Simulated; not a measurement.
# C4N2SOH4, a composed functional: a self-consistent calculation at fixed positions

Program: an electronic-structure code (development build), plane waves with its own PAW datasets. The system is an isolated atom, molecule or cluster in a periodic box.

## Input

Lengths are in Å, energies in eV and positions fractional. Keys for the starting density, mixing and convergence are left out.

```yaml
crystal:
  lattice:
    - [12.619178, 0.0, 0.0]
    - [0.0, 13.325043, 0.0]
    - [0.0, 0.0, 12.839354]
  atoms:
    - { symbol: C, position: [0.569437548, 0.62290319, 0.405749087] }
    - { symbol: C, position: [0.591707469, 0.629104514, 0.512560082] }
    - { symbol: C, position: [0.535328989, 0.567875508, 0.57735961] }
    - { symbol: "N", position: [0.463731465, 0.502328614, 0.554418546] }
    - { symbol: C, position: [0.444557654, 0.504316283, 0.443538922] }
    - { symbol: "N", position: [0.494585642, 0.557567014, 0.372411477] }
    - { symbol: S, position: [0.34459489, 0.41066009, 0.398000952] }
    - { symbol: O, position: [0.43061824, 0.33456161, 0.338685596] }
    - { symbol: H, position: [0.622257837, 0.658124741, 0.353823335] }
    - { symbol: H, position: [0.65540511, 0.673659258, 0.544753504] }
    - { symbol: H, position: [0.557130697, 0.578373689, 0.661314404] }
    - { symbol: H, position: [0.486402586, 0.326340742, 0.371637613] }
kpoints:
  mp_grid: { grid: [1, 1, 1], shift: [0.0, 0.0, 0.0] }
magnetization:
  spin_polarized: false
scf:
  occupations: { method: gaussian, width: 0.0359 }
  lower_state_search: "off"
hamiltonian:
  pseudopotentials: { kind: paw }
  xc: { exchange: { b88: 0.41, pbe: 0.59 }, correlation: pbe }
basis:
  ecutwfc: 420
```

## Result

- Free energy: -3305.0350 eV per cell, -275.4196 eV per atom (its zero depends on the PAW datasets)
- Energy extrapolated to zero smearing: -3305.0350 eV per cell
- Valence electrons: 42
- k-points at the start of the run: 1
- Spin: not polarised

Electrons near each atom are the smooth valence density's integral over a sphere (radii in Å: C 1.06, N 1.02, S 1.32, O 0.95, H 0.66). The spheres may overlap, only waves up to 11 Å⁻¹ are summed, and the values aren't ionic charges.

| Atom | Electrons |
|---|---|
| C 1 | 4.80 |
| C 2 | 4.76 |
| C 3 | 4.99 |
| N 4 | 5.38 |
| C 5 | 4.66 |
| N 6 | 5.48 |
| S 7 | 5.79 |
| O 8 | 6.03 |
| H 9 | 0.92 |
| H 10 | 0.88 |
| H 11 | 0.85 |
| H 12 | 1.49 |

Long-wave Fourier components of the smooth valence density, as its integral over the cell times exp(-iG·r), in electrons:

| h k l | d, Å | Re | Im |
|---|---|---|---|
| 0 1 0 | 13.325 | -32.5 | 2.00 |
| 0 0 1 | 12.839 | -32.4 | -12.1 |
| 1 0 0 | 12.619 | -35.5 | -3.77 |
| 0 1 1 | 9.246 | 20.9 | 4.31 |
| 0 1 -1 | 9.246 | 30.4 | -11.3 |
| 1 1 0 | 9.162 | 18.9 | 1.03 |
| 1 -1 0 | 9.162 | 36.5 | 5.87 |
| 1 0 1 | 9.000 | 22.6 | 11.7 |
| 1 0 -1 | 9.000 | 32.0 | -7.65 |
| 1 1 1 | 7.458 | -8.29 | -1.19 |
| 1 1 -1 | 7.458 | -22.3 | 3.74 |
| 1 -1 1 | 7.458 | -28.8 | -15.5 |
| 1 -1 -1 | 7.458 | -28.1 | 3.81 |
| 0 2 0 | 6.662 | 12.5 | -5.15 |

This state isn't known to be the ground state.
